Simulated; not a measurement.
# Dy4Sn2Ge4, r2SCAN: a self-consistent calculation at fixed positions

Program: an electronic-structure code (development build), plane waves with its own PAW datasets. The cell is a known structure type with other elements put in, then strained and with its atoms displaced. It was generated, and needn't be a real material.

## Input

Lengths are in Å, energies in eV and positions fractional. Keys for the starting density, mixing and convergence are left out.

```yaml
crystal:
  lattice:
    - [7.597896, -0.130837, -0.024468]
    - [-0.130837, 7.379575, 0.103949]
    - [-0.013982, 0.059402, 4.244539]
  atoms:
    - { symbol: Dy, position: [0.170317, 0.691328, 0.487401] }
    - { symbol: Dy, position: [0.321004, 0.177305, 0.506021] }
    - { symbol: Dy, position: [0.820123, 0.332428, 0.460598] }
    - { symbol: Dy, position: [0.697604, 0.829426, 0.511379] }
    - { symbol: Sn, position: [0.016198, 0.988661, 0.023931] }
    - { symbol: Sn, position: [0.500217, 0.509751, 0.005629] }
    - { symbol: Ge, position: [0.378035, 0.896953, 0.016498] }
    - { symbol: Ge, position: [0.117844, 0.395923, 0.010255] }
    - { symbol: Ge, position: [0.638659, 0.102977, 0.003519] }
    - { symbol: Ge, position: [0.875755, 0.628426, 0.990785] }
kpoints:
  mp_grid: { grid: [3, 3, 4], shift: [0.0, 0.5, 0.5] }
magnetization:
  spin_polarized: false
scf:
  occupations: { method: fermi_dirac, width: 0.0269 }
  lower_state_search: standard
hamiltonian:
  pseudopotentials: { kind: paw }
  xc: r2scan
basis:
  ecutwfc: 500
```

## Result

- Free energy: -71749.4331 eV per cell, -7174.9433 eV per atom (its zero depends on the PAW datasets)
- Energy extrapolated to zero smearing: -71749.3438 eV per cell
- Valence electrons: 164
- k-points at the start of the run: 18
- Spin: not polarised

Electrons near each atom are the smooth valence density's integral over a sphere (radii in Å: Dy 1.40, Sn 1.40, Ge 1.40). The spheres may overlap, only waves up to 11 Å⁻¹ are summed, and the values aren't ionic charges.

| Atom | Electrons |
|---|---|
| Dy 1 | 17.86 |
| Dy 2 | 17.80 |
| Dy 3 | 17.82 |
| Dy 4 | 17.84 |
| Sn 5 | 12.26 |
| Sn 6 | 12.18 |
| Ge 7 | 13.12 |
| Ge 8 | 13.05 |
| Ge 9 | 13.09 |
| Ge 10 | 13.15 |

Long-wave Fourier components of the smooth valence density, as its integral over the cell times exp(-iG·r), in electrons:

| h k l | d, Å | Re | Im |
|---|---|---|---|
| 1 0 0 | 7.594 | 3.81 | 1.36 |
| 0 1 0 | 7.374 | 2.59 | 3.98 |
| 1 -1 0 | 5.385 | -14.9 | -4.53 |
| 1 1 0 | 5.201 | -16.9 | 2.20 |
| 0 0 1 | 4.243 | 5.24 | -6.77 |
| 2 0 0 | 3.797 | -18.9 | -0.44 |
| 0 1 1 | 3.723 | -2.75 | 2.32 |
| 1 0 -1 | 3.713 | -1.30 | 2.38 |
| 1 0 1 | 3.695 | -1.16 | -3.26 |
| 0 2 0 | 3.687 | -7.23 | 3.25 |
| 0 1 -1 | 3.634 | 2.56 | 0.62 |
| 2 -1 0 | 3.425 | -14.8 | -1.93 |
| 1 -1 -1 | 3.373 | 4.52 | -1.76 |
| 1 -2 0 | 3.363 | 6.23 | -2.95 |

This state isn't known to be the ground state.
